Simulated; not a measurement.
# EuSi2Al2, PBE: a self-consistent calculation at fixed positions

Program: an electronic-structure code (development build), plane waves with its own PAW datasets. The cell is a known structure type with other elements put in, at an estimated volume. It was generated, and needn't be a real material.

## Input

Lengths are in Å, energies in eV and positions fractional. Keys for the starting density, mixing and convergence are left out.

```yaml
crystal:
  lattice:
    - [2.049952, 3.55062, 0.0]
    - [-2.049952, 3.55062, 0.0]
    - [0.0, 0.0, 7.121808]
  atoms:
    - { symbol: Eu, position: [0.0, 0.0, 0.0] }
    - { symbol: Si, position: [0.33333, 0.33334, 0.2684] }
    - { symbol: Si, position: [0.66667, 0.66666, 0.7316] }
    - { symbol: Al, position: [0.33333, 0.33334, 0.6383] }
    - { symbol: Al, position: [0.66667, 0.66666, 0.3617] }
kpoints:
  mp_grid: { grid: [5, 5, 3], shift: [0.0, 0.0, 0.0] }
magnetization:
  spin_polarized: false
scf:
  occupations: { method: fermi_dirac }
  lower_state_search: "off"
hamiltonian:
  pseudopotentials: { kind: paw }
  xc: pbe
basis:
  ecutwfc: 420
```

## Result

- Free energy: -11108.3726 eV per cell, -2221.6745 eV per atom (its zero depends on the PAW datasets)
- Energy extrapolated to zero smearing: -11107.9371 eV per cell
- Valence electrons: 31
- k-points at the start of the run: 12
- Spin: not polarised

Electrons near each atom are the smooth valence density's integral over a sphere (radii in Å: Eu 1.40, Si 1.40, Al 1.40). The spheres may overlap, only waves up to 11 Å⁻¹ are summed, and the values aren't ionic charges.

| Atom | Electrons |
|---|---|
| Eu 1 | 14.76 |
| Si 2 | 3.52 |
| Si 3 | 3.52 |
| Al 4 | 2.20 |
| Al 5 | 2.20 |

Long-wave Fourier components of the smooth valence density, as its integral over the cell times exp(-iG·r), in electrons:

| h k l | d, Å | Re | Im |
|---|---|---|---|
| 0 0 1 | 7.122 | 11.4 | 0.00 |
| 0 0 2 | 3.561 | 7.41 | 0.00 |
| 0 1 0 | 3.551 | 8.44 | 0.00 |
| 1 0 0 | 3.551 | 8.44 | 0.00 |
| 1 1 0 | 3.551 | 8.44 | 0.00 |
| 0 1 1 | 3.178 | 9.19 | 0.00 |
| 0 1 -1 | 3.178 | 12.1 | 0.00 |
| 1 0 1 | 3.178 | 9.19 | 0.00 |
| 1 0 -1 | 3.178 | 12.1 | 0.00 |
| 1 1 1 | 3.178 | 12.1 | 0.00 |
| 1 1 -1 | 3.178 | 9.19 | 0.00 |
| 0 1 2 | 2.514 | 8.64 | 0.00 |
| 0 1 -2 | 2.514 | 8.63 | 0.00 |
| 1 0 2 | 2.514 | 8.64 | 0.00 |

This state isn't known to be the ground state.
